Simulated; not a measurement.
# Yb2Co2Al4, a composed functional: a self-consistent calculation at fixed positions

Program: an electronic-structure code (development build), plane waves with its own PAW datasets. The cell is a known structure type with other elements put in, then strained and with its atoms displaced. It was generated, and needn't be a real material.

## Input

Lengths are in Å, energies in eV and positions fractional. Keys for the starting density, mixing and convergence are left out.

```yaml
crystal:
  lattice:
    - [4.132344, -0.020766, -0.031064]
    - [2.091586, -4.946322, 0.017101]
    - [0.052467, 0.045037, -6.928586]
  atoms:
    - { symbol: Yb, position: [0.434912, 0.153584, 0.747647] }
    - { symbol: Yb, position: [0.580076, 0.907333, 0.238406] }
    - { symbol: Co, position: [0.694887, 0.573921, 0.737129] }
    - { symbol: Co, position: [0.283395, 0.437941, 0.241561] }
    - { symbol: Al, position: [0.161467, 0.670113, 0.948903] }
    - { symbol: Al, position: [0.862527, 0.315846, 0.448639] }
    - { symbol: Al, position: [0.827511, 0.320917, 0.061219] }
    - { symbol: Al, position: [0.129766, 0.685196, 0.562151] }
kpoints:
  mp_grid: { grid: [5, 4, 3], shift: [0.0, 0.5, 0.5] }
magnetization:
  spin_polarized: false
scf:
  occupations: { method: fermi_dirac }
  lower_state_search: "off"
hamiltonian:
  pseudopotentials: { kind: paw }
  xc: { exchange: { slater: 0.56, b88: 0.44 }, correlation: pbe }
basis:
  ecutwfc: 420
```

## Result

- Free energy: -39494.8219 eV per cell, -4936.8527 eV per atom (its zero depends on the PAW datasets)
- Energy extrapolated to zero smearing: -39494.6306 eV per cell
- Valence electrons: 94
- k-points at the start of the run: 30
- Spin: not polarised

Electrons near each atom are the smooth valence density's integral over a sphere (radii in Å: Yb 1.40, Co 1.39, Al 1.40). The spheres may overlap, only waves up to 11 Å⁻¹ are summed, and the values aren't ionic charges.

| Atom | Electrons |
|---|---|
| Yb 1 | 22.12 |
| Yb 2 | 22.12 |
| Co 3 | 16.91 |
| Co 4 | 16.94 |
| Al 5 | 2.30 |
| Al 6 | 2.26 |
| Al 7 | 2.28 |
| Al 8 | 2.27 |

Long-wave Fourier components of the smooth valence density, as its integral over the cell times exp(-iG·r), in electrons:

| h k l | d, Å | Re | Im |
|---|---|---|---|
| 0 0 1 | 6.928 | 0.84 | 0.04 |
| 0 1 0 | 4.935 | -1.88 | -4.58 |
| 0 1 -1 | 4.045 | -11.5 | 4.79 |
| 0 1 1 | 3.995 | 13.8 | -4.37 |
| 1 1 0 | 3.825 | -36.4 | 8.34 |
| 1 0 0 | 3.797 | -38.4 | 1.12 |
| 0 0 2 | 3.464 | -59.6 | -6.96 |
| 1 1 1 | 3.361 | 14.0 | 4.96 |
| 1 0 1 | 3.357 | -10.3 | -3.51 |
| 1 1 -1 | 3.336 | -15.6 | -1.68 |
| 1 0 -1 | 3.304 | 8.43 | 1.42 |
| 0 1 -2 | 2.853 | -1.89 | 2.79 |
| 0 1 2 | 2.818 | 0.73 | 4.46 |
| 1 2 0 | 2.587 | -0.64 | 5.56 |

This state isn't known to be the ground state.
